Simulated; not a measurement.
# Pb2Dy2Au2, PBE: a self-consistent calculation at fixed positions

Program: an electronic-structure code (development build), plane waves with its own PAW datasets. The cell is disordered. It was generated, and needn't be a real material.

## Input

Lengths are in Å, energies in eV and positions fractional. Keys for the starting density, mixing and convergence are left out.

```yaml
crystal:
  lattice:
    - [4.841323, 0.361988, -1.005303]
    - [-0.045771, 5.063844, -0.153065]
    - [-0.884057, 0.816757, 6.431034]
  atoms:
    - { symbol: Pb, position: [0.495956, 0.043465, 0.624133] }
    - { symbol: Pb, position: [0.068965, 0.817521, 0.783198] }
    - { symbol: Dy, position: [0.689742, 0.627988, 0.035523] }
    - { symbol: Dy, position: [0.260774, 0.192883, 0.123754] }
    - { symbol: Au, position: [0.875381, 0.00925, 0.361887] }
    - { symbol: Au, position: [0.072738, 0.462002, 0.498549] }
kpoints:
  mp_grid: { grid: [4, 4, 3], shift: [0.0, 0.0, 0.0] }
magnetization:
  spin_polarized: false
scf:
  occupations: { method: fermi_dirac }
  lower_state_search: "off"
hamiltonian:
  pseudopotentials: { kind: paw }
  xc: pbe
basis:
  ecutwfc: 420
```

## Result

- Free energy: -71315.0951 eV per cell, -11885.8492 eV per atom (its zero depends on the PAW datasets)
- Energy extrapolated to zero smearing: -71314.3107 eV per cell
- Valence electrons: 106
- k-points at the start of the run: 26
- Spin: not polarised

Electrons near each atom are the smooth valence density's integral over a sphere (radii in Å: Pb 1.40, Dy 1.40, Au 1.40). The spheres may overlap, only waves up to 11 Å⁻¹ are summed, and the values aren't ionic charges.

| Atom | Electrons |
|---|---|
| Pb 1 | 12.23 |
| Pb 2 | 12.39 |
| Dy 3 | 17.99 |
| Dy 4 | 17.96 |
| Au 5 | 18.03 |
| Au 6 | 17.93 |

Long-wave Fourier components of the smooth valence density, as the integral over the cell of the density times exp(-iG·r), in electrons:

| h k l | d, Å | Re | Im |
|---|---|---|---|
| 0 0 1 | 6.145 | -4.12 | -9.29 |
| 0 1 0 | 5.014 | 9.77 | -1.19 |
| 1 0 0 | 4.666 | 16.8 | -1.69 |
| 1 0 -1 | 4.504 | -22.5 | 6.59 |
| 0 1 1 | 4.149 | -22.6 | 6.47 |
| 0 1 -1 | 3.665 | 7.23 | 9.64 |
| 1 1 0 | 3.615 | -24.5 | 2.84 |
| 1 1 -1 | 3.370 | 4.35 | -27.2 |
| 1 -1 -1 | 3.332 | 18.9 | 0.15 |
| 1 -1 0 | 3.246 | 15.3 | -3.66 |
| 1 0 1 | 3.236 | -11.4 | -1.83 |
| 1 0 -2 | 3.076 | 13.2 | -15.1 |
| 0 0 2 | 3.072 | 14.9 | -10.8 |
| 1 1 1 | 2.912 | -6.78 | -17.6 |

This state isn't known to be the ground state. Spin polarisation was switched off, and a magnetic state may lie much lower.
